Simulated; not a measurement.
# Be3Ta, a composed functional: a self-consistent calculation at fixed positions

Program: an electronic-structure code (development build), plane waves with its own PAW datasets. The cell is a known structure type with other elements put in, then strained and with its atoms displaced. It was generated, and needn't be a real material.

## Input

Lengths are in Å, energies in eV and positions fractional. Keys for the starting density, mixing and convergence are left out.

```yaml
crystal:
  lattice:
    - [-0.01033, 3.1361, 0.018854]
    - [3.1735, -0.01033, -0.018963]
    - [1.603344, 1.54125, -3.690351]
  atoms:
    - { symbol: Be, position: [0.48095, 0.497683, 0.985179] }
    - { symbol: Be, position: [0.74518, 0.263853, 0.488118] }
    - { symbol: Be, position: [0.291721, 0.762146, 0.467703] }
    - { symbol: Ta, position: [0.945197, 0.010577, 0.044291] }
kpoints:
  mp_grid: { grid: [4, 4, 3], shift: [0, 0, 0] }
magnetization:
  spin_polarized: false
scf:
  occupations: { method: fermi_dirac }
hamiltonian:
  pseudopotentials: { kind: paw }
  xc:
    exchange: pbe
    correlation: pbe
    exx: { coeff: 0.357, omega: 0.203 }
basis:
  ecutwfc: 420
```

## Result

The hybrid ran on the mesh above. Its free energy and density were then corrected to a 6×6×5 mesh, by adding the change that a PBE run showed between the two meshes.

- Free energy: -10208.0084 eV per cell, -2552.0021 eV per atom (its zero depends on the PAW datasets)
- Valence electrons: 19
- k-points at the start of the run: 26
- Spin: not polarised

Electrons near each atom are the smooth valence density's integral over a sphere (radii in Å: Be 1.31, Ta 1.40). The spheres may overlap, only waves up to 11 Å⁻¹ are summed, and the values aren't ionic charges.

| Atom | Electrons |
|---|---|
| Be 1 | 3.04 |
| Be 2 | 2.64 |
| Be 3 | 2.77 |
| Ta 4 | 12.04 |

Long-wave Fourier components of the smooth valence density, as its integral over the cell times exp(-iG·r), in electrons:

| h k l | d, Å | Re | Im |
|---|---|---|---|
| 0 0 1 | 3.690 | 7.08 | -2.54 |
| 0 1 1 | 2.928 | 5.50 | -2.30 |
| 0 1 0 | 2.903 | 5.74 | -0.43 |
| 1 0 0 | 2.898 | 5.14 | 2.12 |
| 1 0 1 | 2.874 | 5.82 | 0.27 |
| 1 -1 0 | 2.238 | 3.60 | 1.71 |
| 1 1 1 | 2.223 | 3.93 | 0.09 |
| 0 1 2 | 1.955 | 2.63 | -1.85 |
| 1 0 -1 | 1.947 | 2.60 | 1.76 |
| 0 1 -1 | 1.933 | 3.06 | 0.65 |
| 1 -1 -1 | 1.928 | 2.48 | 1.90 |
| 1 0 2 | 1.925 | 3.08 | -0.67 |
| 1 1 0 | 1.905 | 2.91 | 0.82 |
| 1 1 2 | 1.904 | 3.03 | -0.80 |

This state isn't known to be the ground state.
